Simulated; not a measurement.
# NaHf, a composed functional: a self-consistent calculation at fixed positions

Program: an electronic-structure code (development build), plane waves with its own PAW datasets. The cell is a known structure type with other elements put in, at an estimated volume. It was generated, and needn't be a real material.

## Input

Lengths are in Å, energies in eV and positions fractional. Keys for the starting density, mixing and convergence are left out.

```yaml
crystal:
  lattice:
    - [0.0, 2.697245, 2.697245]
    - [2.697245, 0.0, 2.697245]
    - [2.697245, 2.697245, 0.0]
  atoms:
    - { symbol: Na, position: [0.0, 0.0, 0.0] }
    - { symbol: Hf, position: [0.5, 0.5, 0.5] }
kpoints:
  mp_grid: { grid: [6, 6, 6], shift: [0.0, 0.0, 0.0] }
magnetization:
  spin_polarized: false
scf:
  occupations: { method: fermi_dirac }
  lower_state_search: "off"
hamiltonian:
  pseudopotentials: { kind: paw }
  xc: { exchange: r2scan, correlation: pbe }
basis:
  ecutwfc: 500
```

## Result

- Free energy: -17215.6101 eV per cell, -8607.8050 eV per atom (its zero depends on the PAW datasets)
- Energy extrapolated to zero smearing: -17215.5860 eV per cell
- Valence electrons: 35
- k-points at the start of the run: 16
- Spin: not polarised

Electrons near each atom are the smooth valence density's integral over a sphere (radii in Å: Na 1.40, Hf 1.40). The spheres may overlap, only waves up to 11 Å⁻¹ are summed, and the values aren't ionic charges.

| Atom | Electrons |
|---|---|
| Na 1 | 8.91 |
| Hf 2 | 23.78 |

Long-wave Fourier components of the smooth valence density, as its integral over the cell times exp(-iG·r), in electrons:

| h k l | d, Å | Re | Im |
|---|---|---|---|
| 0 0 1 | 3.115 | -11.0 | 0.00 |
| 0 1 0 | 3.115 | -11.0 | 0.00 |
| 1 0 0 | 3.115 | -11.0 | 0.00 |
| 1 1 1 | 3.115 | -11.0 | 0.00 |
| 0 1 1 | 2.697 | 22.2 | 0.00 |
| 1 0 1 | 2.697 | 22.2 | 0.00 |
| 1 1 0 | 2.697 | 22.2 | 0.00 |
| 0 1 -1 | 1.907 | 16.7 | 0.00 |
| 1 0 -1 | 1.907 | 16.7 | 0.00 |
| 1 1 2 | 1.907 | 16.7 | 0.00 |
| 1 2 1 | 1.907 | 16.7 | 0.00 |
| 1 -1 0 | 1.907 | 16.7 | 0.00 |
| 2 1 1 | 1.907 | 16.7 | 0.00 |
| 0 1 2 | 1.627 | -4.71 | 0.00 |

This state isn't known to be the ground state.
